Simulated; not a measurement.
# Mg2Sb2Sr, PBE: a self-consistent calculation at fixed positions

Program: an electronic-structure code (development build), plane waves with its own PAW datasets. The cell matches entry 7221201 of the Crystallography Open Database, at 0.993 times its volume per atom.

## Input

Lengths are in Å, energies in eV and positions fractional. Keys for the starting density, mixing and convergence are left out.

```yaml
crystal:
  lattice:
    - [4.689238, 0.0, 0.0]
    - [-2.344619, 4.061, 0.0]
    - [0.0, 0.0, 7.812071]
  atoms:
    - { symbol: Mg, position: [0.3333, 0.6667, 0.6286] }
    - { symbol: Mg, position: [0.6667, 0.3333, 0.3714] }
    - { symbol: Sb, position: [0.3333, 0.6667, 0.2571] }
    - { symbol: Sb, position: [0.6667, 0.3333, 0.7429] }
    - { symbol: Sr, position: [0.0, 0.0, 0.0] }
kpoints:
  mp_grid: { grid: [5, 5, 3], shift: [0.0, 0.0, 0.5] }
magnetization:
  spin_polarized: false
scf:
  occupations: { method: fermi_dirac }
  lower_state_search: "off"
hamiltonian:
  pseudopotentials: { kind: paw }
  xc: pbe
basis:
  ecutwfc: 420
```

## Result

- Free energy: -20364.5939 eV per cell, -4072.9188 eV per atom (its zero depends on the PAW datasets)
- Energy extrapolated to zero smearing: -20364.5936 eV per cell
- Valence electrons: 60
- k-points at the start of the run: 24
- Spin: not polarised

Electrons near each atom are the smooth valence density's integral over a sphere (radii in Å: Mg 1.40, Sb 1.40, Sr 1.40). The spheres may overlap, only waves up to 11 Å⁻¹ are summed, and the values aren't ionic charges.

| Atom | Electrons |
|---|---|
| Mg 1 | 8.90 |
| Mg 2 | 8.90 |
| Sb 3 | 13.29 |
| Sb 4 | 13.29 |
| Sr 5 | 8.01 |

Long-wave Fourier components of the smooth valence density, as its integral over the cell times exp(-iG·r), in electrons:

| h k l | d, Å | Re | Im |
|---|---|---|---|
| 0 0 1 | 7.812 | -5.46 | 0.00 |
| 1 0 0 | 4.061 | -12.9 | 0.00 |
| 0 1 0 | 4.061 | -12.9 | 0.00 |
| 1 -1 0 | 4.061 | -12.9 | 0.00 |
| 0 0 2 | 3.906 | -16.3 | 0.00 |
| 0 1 1 | 3.603 | 19.5 | 0.00 |
| 0 1 -1 | 3.603 | 3.02 | 0.00 |
| 1 0 1 | 3.603 | 3.02 | 0.00 |
| 1 0 -1 | 3.603 | 19.5 | 0.00 |
| 1 -1 1 | 3.603 | 19.5 | 0.00 |
| 1 -1 -1 | 3.603 | 3.03 | 0.00 |
| 0 1 2 | 2.815 | 23.5 | 0.00 |
| 0 1 -2 | 2.815 | 2.37 | 0.00 |
| 1 0 2 | 2.815 | 2.37 | 0.00 |

This state isn't known to be the ground state.
